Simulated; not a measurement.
# Fe2C2O6, PBE +U: a self-consistent calculation at fixed positions

Program: an electronic-structure code (development build), plane waves with its own PAW datasets. The cell matches entry 9015606 of the Crystallography Open Database, at 0.972 times its volume per atom.

## Input

Lengths are in Å, energies in eV and positions fractional. Keys for the starting density, mixing and convergence are left out.

```yaml
crystal:
  lattice:
    - [2.15701792, 1.24535467, 4.15719512]
    - [-2.15701792, 1.24535467, 4.15719512]
    - [0.0, -2.49070933, 4.15719512]
  symmetry: { detect: false, time_reversal: true }
  atoms:
    - { symbol: Fe, position: [0.0, 0.0, 0.0], spin: 4.0 }
    - { symbol: Fe, position: [0.5, 0.5, 0.5], spin: 4.0 }
    - { symbol: C, position: [0.25, 0.25, 0.25] }
    - { symbol: C, position: [0.75, 0.75, 0.75] }
    - { symbol: O, position: [0.539, 0.961, 0.25] }
    - { symbol: O, position: [0.25, 0.539, 0.961] }
    - { symbol: O, position: [0.961, 0.25, 0.539] }
    - { symbol: O, position: [0.461, 0.039, 0.75] }
    - { symbol: O, position: [0.75, 0.461, 0.039] }
    - { symbol: O, position: [0.039, 0.75, 0.461] }
kpoints:
  mp_grid: { grid: [5, 5, 5], shift: [0.0, 0.0, 0.0] }
magnetization:
  spin_polarized: true
scf:
  occupations: { method: fermi_dirac }
  lower_state_search: standard
hamiltonian:
  pseudopotentials: { kind: paw }
  xc: pbe
  hubbard:
    projectors: all-electron-ortho-atomic
    sites: [{ species: Fe, l: d, u_eff: 4.41 }]
basis:
  ecutwfc: 420
```

## Result

- Free energy: -12856.1520 eV per cell, -1285.6152 eV per atom (its zero depends on the PAW datasets)
- Energy extrapolated to zero smearing: -12856.1520 eV per cell
- Valence electrons: 76
- k-points at the start of the run: 63
- Spin: collinear, with every site's spin moment under 0.01 μB

Electrons near each atom are the smooth valence density's integral over a sphere (radii in Å: Fe 1.40, C 1.06, O 0.95). The spheres may overlap, only waves up to 11 Å⁻¹ are summed, and the values aren't ionic charges.

| Atom | Electrons |
|---|---|
| Fe 1 | 17.71 |
| Fe 2 | 17.71 |
| C 3 | 6.52 |
| C 4 | 6.52 |
| O 5 | 6.19 |
| O 6 | 6.19 |
| O 7 | 6.19 |
| O 8 | 6.19 |
| O 9 | 6.19 |
| O 10 | 6.19 |

Long-wave Fourier components of the smooth valence density, as its integral over the cell times exp(-iG·r), in electrons:

| h k l | d, Å | Re | Im |
|---|---|---|---|
| 0 1 1 | 3.205 | 14.6 | 0.00 |
| 1 0 1 | 3.205 | 14.6 | 0.00 |
| 1 1 0 | 3.205 | 14.6 | 0.00 |
| 1 2 1 | 2.394 | 26.7 | 0.00 |
| 2 1 1 | 2.394 | 26.7 | 0.00 |
| 1 1 2 | 2.394 | 26.7 | 0.00 |
| 1 -1 0 | 2.157 | 11.6 | 0.00 |
| 0 1 -1 | 2.157 | 11.6 | 0.00 |
| 1 0 -1 | 2.157 | 11.6 | 0.00 |
| 2 2 2 | 2.079 | -4.19 | 0.00 |
| 0 2 1 | 1.915 | 13.9 | 0.00 |
| 2 0 1 | 1.915 | -13.9 | 0.00 |
| 1 2 0 | 1.915 | -13.9 | 0.00 |
| 2 1 0 | 1.915 | 13.9 | 0.00 |

This state isn't known to be the ground state.
